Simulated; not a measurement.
# NdS, a composed functional: a self-consistent calculation at fixed positions

Program: an electronic-structure code (development build), plane waves with its own PAW datasets. The cell is a known structure type with other elements put in, at an estimated volume. It was generated, and needn't be a real material.

## Input

Lengths are in Å, energies in eV and positions fractional. Keys for the starting density, mixing and convergence are left out.

```yaml
crystal:
  lattice:
    - [0.0, 2.851382, 2.851382]
    - [2.851382, 0.0, 2.851382]
    - [2.851382, 2.851382, 0.0]
  atoms:
    - { symbol: Nd, position: [0.0, 0.0, 0.0] }
    - { symbol: S, position: [0.5, 0.5, 0.5] }
kpoints:
  mp_grid: { grid: [6, 6, 6], shift: [0.0, 0.0, 0.0] }
magnetization:
  spin_polarized: false
scf:
  occupations: { method: methfessel_paxton, width: 0.0155 }
hamiltonian:
  pseudopotentials: { kind: paw }
  xc: { exchange: r2scan, correlation: pbe }
basis:
  ecutwfc: 500
```

## Result

- Free energy: -8252.0743 eV per cell, -4126.0372 eV per atom (its zero depends on the PAW datasets)
- Energy extrapolated to zero smearing: -8252.0742 eV per cell
- Valence electrons: 20
- k-points at the start of the run: 112 (the crystal's symmetry wasn't imposed)
- Spin: not polarised

Electrons near each atom are the smooth valence density's integral over a sphere (radii in Å: Nd 1.40, S 1.32). The spheres may overlap, only waves up to 11 Å⁻¹ are summed, and the values aren't ionic charges.

| Atom | Electrons |
|---|---|
| Nd 1 | 11.56 |
| S 2 | 5.52 |

Long-wave Fourier components of the smooth valence density, as its integral over the cell times exp(-iG·r), in electrons:

| h k l | d, Å | Re | Im |
|---|---|---|---|
| 0 0 1 | 3.292 | 4.22 | 0.00 |
| 0 1 0 | 3.292 | 4.21 | 0.00 |
| 1 0 0 | 3.292 | 4.21 | 0.00 |
| 1 1 1 | 3.292 | 4.21 | 0.00 |
| 0 1 1 | 2.851 | 8.58 | 0.00 |
| 1 0 1 | 2.851 | 8.58 | 0.00 |
| 1 1 0 | 2.851 | 8.58 | 0.00 |
| 0 1 -1 | 2.016 | 4.05 | 0.00 |
| 1 0 -1 | 2.016 | 4.05 | 0.00 |
| 1 1 2 | 2.016 | 4.05 | 0.00 |
| 1 2 1 | 2.016 | 4.08 | 0.00 |
| 1 -1 0 | 2.016 | 4.08 | 0.00 |
| 2 1 1 | 2.016 | 4.08 | 0.00 |
| 0 1 2 | 1.719 | 1.75 | 0.00 |

This state isn't known to be the ground state.
